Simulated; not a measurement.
# NaCrS2, r2SCAN: a self-consistent calculation at fixed positions

Program: an electronic-structure code (development build), plane waves with its own PAW datasets. The cell is a known structure type with other elements put in, at an estimated volume. It was generated, and needn't be a real material.

## Input

Lengths are in Å, energies in eV and positions fractional. Keys for the starting density, mixing and convergence are left out.

```yaml
crystal:
  lattice:
    - [1.78423706, 3.09038349, 0.0]
    - [-1.78423706, 3.09038349, 0.0]
    - [0.0, -2.06025566, 6.44957542]
  atoms:
    - { symbol: Na, position: [0.5, 0.5, 0.5] }
    - { symbol: Cr, position: [0.0, 0.0, 0.0] }
    - { symbol: S, position: [0.2655, 0.2655, 0.7965] }
    - { symbol: S, position: [0.7345, 0.7345, 0.2035] }
kpoints:
  mp_grid: { grid: [6, 6, 3], shift: [0.0, 0.0, 0.5] }
magnetization:
  spin_polarized: false
scf:
  occupations: { method: fermi_dirac }
  lower_state_search: "off"
hamiltonian:
  pseudopotentials: { kind: paw }
  xc: r2scan
basis:
  ecutwfc: 500
```

## Result

- Free energy: -6685.8054 eV per cell, -1671.4513 eV per atom (its zero depends on the PAW datasets)
- Energy extrapolated to zero smearing: -6685.7031 eV per cell
- Valence electrons: 35
- k-points at the start of the run: 34
- Spin: not polarised

Electrons near each atom are the smooth valence density's integral over a sphere (radii in Å: Na 1.40, Cr 1.40, S 1.32). The spheres may overlap, only waves up to 11 Å⁻¹ are summed, and the values aren't ionic charges.

| Atom | Electrons |
|---|---|
| Na 1 | 8.32 |
| Cr 2 | 13.30 |
| S 3 | 5.42 |
| S 4 | 5.42 |

Long-wave Fourier components of the smooth valence density, as its integral over the cell times exp(-iG·r), in electrons:

| h k l | d, Å | Re | Im |
|---|---|---|---|
| 0 0 1 | 6.450 | 7.32 | 0.00 |
| 0 0 2 | 3.225 | 11.5 | 0.00 |
| 1 1 -1 | 3.052 | 2.21 | 0.00 |
| 0 1 0 | 3.052 | 2.21 | 0.00 |
| 1 0 0 | 3.052 | 2.21 | 0.00 |
| 1 1 0 | 2.944 | 10.8 | 0.00 |
| 0 1 -1 | 2.944 | 10.8 | 0.00 |
| 1 0 -1 | 2.944 | 10.8 | 0.00 |
| 1 1 -2 | 2.604 | 18.3 | 0.00 |
| 0 1 1 | 2.604 | 18.3 | 0.00 |
| 1 0 1 | 2.604 | 18.3 | 0.00 |
| 1 1 1 | 2.415 | 0.39 | 0.00 |
| 0 1 -2 | 2.415 | 0.39 | 0.00 |
| 1 0 -2 | 2.415 | 0.39 | 0.00 |

This state isn't known to be the ground state.
